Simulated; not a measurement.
# Er2Sb2Cu2, PBE: a self-consistent calculation at fixed positions

Program: an electronic-structure code (development build), plane waves with its own PAW datasets. The cell is a known structure type with other elements put in, then strained and with its atoms displaced. It was generated, and needn't be a real material.

## Input

Lengths are in Å, energies in eV and positions fractional. Keys for the starting density, mixing and convergence are left out.

```yaml
crystal:
  lattice:
    - [4.392175, 0.100986, -0.070039]
    - [-2.108631, 3.983308, -0.032958]
    - [-0.128182, -0.143655, 8.266447]
  atoms:
    - { symbol: Er, position: [0.992149, 0.960448, 0.985512] }
    - { symbol: Er, position: [0.995413, 0.01512, 0.505228] }
    - { symbol: Sb, position: [0.340768, 0.728984, 0.72883] }
    - { symbol: Sb, position: [0.660862, 0.304469, 0.248147] }
    - { symbol: Cu, position: [0.336258, 0.721671, 0.246657] }
    - { symbol: Cu, position: [0.624433, 0.291732, 0.759642] }
kpoints:
  mp_grid: { grid: [5, 5, 2], shift: [0.0, 0.5, 0.5] }
magnetization:
  spin_polarized: false
scf:
  occupations: { method: fermi_dirac }
  lower_state_search: "off"
hamiltonian:
  pseudopotentials: { kind: paw }
  xc: pbe
basis:
  ecutwfc: 420
```

## Result

- Free energy: -50394.6225 eV per cell, -8399.1037 eV per atom (its zero depends on the PAW datasets)
- Energy extrapolated to zero smearing: -50394.0475 eV per cell
- Valence electrons: 112
- k-points at the start of the run: 25
- Spin: not polarised

Electrons near each atom are the smooth valence density's integral over a sphere (radii in Å: Er 1.40, Sb 1.40, Cu 1.40). The spheres may overlap, only waves up to 11 Å⁻¹ are summed, and the values aren't ionic charges.

| Atom | Electrons |
|---|---|
| Er 1 | 19.96 |
| Er 2 | 20.00 |
| Sb 3 | 13.35 |
| Sb 4 | 13.26 |
| Cu 5 | 18.57 |
| Cu 6 | 18.64 |

Long-wave Fourier components of the smooth valence density, as its integral over the cell times exp(-iG·r), in electrons:

| h k l | d, Å | Re | Im |
|---|---|---|---|
| 0 0 1 | 8.260 | -0.26 | 2.38 |
| 0 0 2 | 4.130 | -20.3 | 0.09 |
| 0 1 0 | 4.029 | 21.3 | 3.43 |
| 1 0 0 | 3.926 | 2.26 | -1.09 |
| 1 -1 0 | 3.784 | -1.92 | -6.05 |
| 0 1 -1 | 3.670 | -11.1 | 0.64 |
| 1 0 -1 | 3.607 | 7.05 | 3.02 |
| 0 1 1 | 3.575 | 9.89 | 6.21 |
| 1 0 1 | 3.488 | -7.68 | 0.87 |
| 1 -1 -1 | 3.454 | -9.64 | -11.1 |
| 1 -1 1 | 3.427 | 9.62 | -2.08 |
| 0 1 -2 | 2.933 | 34.5 | 0.01 |
| 1 0 -2 | 2.909 | 58.5 | 1.00 |
| 0 1 2 | 2.837 | 40.9 | 3.16 |

This state isn't known to be the ground state.
